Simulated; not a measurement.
# Cl6K2Sn, a composed functional: a self-consistent calculation at fixed positions

Program: an electronic-structure code (development build), plane waves with its own PAW datasets. The cell is a crystal's, with a point defect. It was generated, and needn't be a real material.

## Input

Lengths are in Å, energies in eV and positions fractional. Keys for the starting density, mixing and convergence are left out.

```yaml
crystal:
  lattice:
    - [0.000546, 5.068138, 5.063948]
    - [5.070561, -0.002556, 5.067049]
    - [5.070749, 5.071428, -0.002745]
  atoms:
    - { symbol: Cl, position: [0.227385, 0.241625, 0.255811] }
    - { symbol: K, position: [0.752452, 0.73778, 0.730233] }
    - { symbol: Sn, position: [0.010275, 0.015725, 0.990879] }
    - { symbol: Cl, position: [0.693708, 0.259953, 0.247076] }
    - { symbol: Cl, position: [0.194653, 0.810452, 0.215247] }
    - { symbol: Cl, position: [0.216127, 0.809848, 0.739103] }
    - { symbol: Cl, position: [0.72237, 0.312253, 0.762953] }
    - { symbol: Cl, position: [0.258046, 0.177781, 0.747649] }
    - { symbol: K, position: [0.741584, 0.712859, 0.252176] }
kpoints:
  mp_grid: { grid: [3, 3, 3], shift: [0.0, 0.0, 0.0] }
magnetization:
  spin_polarized: false
scf:
  occupations: { method: fermi_dirac }
  lower_state_search: "off"
hamiltonian:
  pseudopotentials: { kind: paw }
  xc: { exchange: r2scan, correlation: pbe }
basis:
  ecutwfc: 500
```

## Result

- Free energy: -15634.1099 eV per cell, -1737.1233 eV per atom (its zero depends on the PAW datasets)
- Energy extrapolated to zero smearing: -15634.0611 eV per cell
- Valence electrons: 74
- k-points at the start of the run: 14
- Spin: not polarised

Electrons near each atom are the smooth valence density's integral over a sphere (radii in Å: Cl 1.28, K 1.40, Sn 1.40). The spheres may overlap, only waves up to 11 Å⁻¹ are summed, and the values aren't ionic charges.

| Atom | Electrons |
|---|---|
| Cl 1 | 6.18 |
| K 2 | 7.79 |
| Sn 3 | 12.77 |
| Cl 4 | 6.20 |
| Cl 5 | 6.46 |
| Cl 6 | 6.29 |
| Cl 7 | 6.21 |
| Cl 8 | 6.47 |
| K 9 | 7.81 |

Long-wave Fourier components of the smooth valence density, as its integral over the cell times exp(-iG·r), in electrons:

| h k l | d, Å | Re | Im |
|---|---|---|---|
| 0 0 1 | 5.856 | 11.7 | 0.61 |
| 0 1 0 | 5.856 | 13.8 | 0.99 |
| 1 1 1 | 5.852 | 17.6 | -0.51 |
| 1 0 0 | 5.851 | 12.1 | 1.78 |
| 1 0 1 | 5.071 | 11.0 | -1.46 |
| 0 1 1 | 5.070 | 9.49 | 0.58 |
| 1 1 0 | 5.067 | 8.41 | -8.11 |
| 0 1 -1 | 3.586 | 10.2 | -2.94 |
| 1 1 2 | 3.586 | 12.1 | 3.78 |
| 1 -1 0 | 3.585 | 14.1 | -12.4 |
| 1 2 1 | 3.584 | 10.5 | -8.23 |
| 1 0 -1 | 3.584 | 8.98 | -1.75 |
| 2 1 1 | 3.582 | 9.08 | -1.19 |
| 1 0 2 | 3.059 | 6.98 | -3.55 |

This state isn't known to be the ground state.
